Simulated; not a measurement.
# SmMn2Rh2, PBEsol: a self-consistent calculation at fixed positions

Program: an electronic-structure code (development build), plane waves with its own PAW datasets. The cell is a known structure type with other elements put in, then strained and with its atoms displaced. It was generated, and needn't be a real material.

## Input

Lengths are in Å, energies in eV and positions fractional. Keys for the starting density, mixing and convergence are left out.

```yaml
crystal:
  lattice:
    - [0.002815, 4.117379, -0.013393]
    - [4.121894, 0.002815, 0.004061]
    - [2.057652, 2.075605, -4.78582]
  atoms:
    - { symbol: Sm, position: [0.98503, 0.009319, 0.018242] }
    - { symbol: Mn, position: [0.348518, 0.359527, 0.24724] }
    - { symbol: Mn, position: [0.593498, 0.587195, 0.76458] }
    - { symbol: Rh, position: [0.652363, 0.256642, 0.504777] }
    - { symbol: Rh, position: [0.27597, 0.789151, 0.49456] }
kpoints:
  mp_grid: { grid: [5, 5, 4], shift: [0.5, 0.5, 0.0] }
magnetization:
  spin_polarized: false
scf:
  occupations: { method: fermi_dirac, width: 0.0524 }
  lower_state_search: "off"
hamiltonian:
  pseudopotentials: { kind: paw }
  xc: pbesol
basis:
  ecutwfc: 420
```

## Result

- Free energy: -28554.3431 eV per cell, -5710.8686 eV per atom (its zero depends on the PAW datasets)
- Energy extrapolated to zero smearing: -28554.1825 eV per cell
- Valence electrons: 80
- k-points at the start of the run: 51
- Spin: not polarised

Electrons near each atom are the smooth valence density's integral over a sphere (radii in Å: Sm 1.40, Mn 1.40, Rh 1.40). The spheres may overlap, only waves up to 11 Å⁻¹ are summed, and the values aren't ionic charges.

| Atom | Electrons |
|---|---|
| Sm 1 | 13.76 |
| Mn 2 | 15.29 |
| Mn 3 | 15.02 |
| Rh 4 | 16.68 |
| Rh 5 | 16.65 |

Long-wave Fourier components of the smooth valence density, as its integral over the cell times exp(-iG·r), in electrons:

| h k l | d, Å | Re | Im |
|---|---|---|---|
| 0 0 1 | 4.781 | -14.5 | -1.51 |
| 1 0 1 | 3.791 | 1.99 | -0.75 |
| 0 1 0 | 3.788 | -4.47 | -3.97 |
| 0 1 1 | 3.783 | -7.62 | -3.73 |
| 1 0 0 | 3.773 | -15.4 | -4.21 |
| 1 1 1 | 2.915 | 9.15 | 4.09 |
| 1 -1 0 | 2.911 | 10.0 | -5.68 |
| 1 0 2 | 2.528 | 13.2 | -1.01 |
| 0 1 -1 | 2.524 | 15.7 | 3.02 |
| 0 1 2 | 2.519 | 19.9 | -0.98 |
| 1 0 -1 | 2.513 | 25.8 | 5.69 |
| 1 -1 1 | 2.493 | 25.0 | 6.45 |
| 1 1 2 | 2.492 | 23.4 | 0.15 |
| 1 1 0 | 2.485 | 24.0 | 2.05 |

This state isn't known to be the ground state.
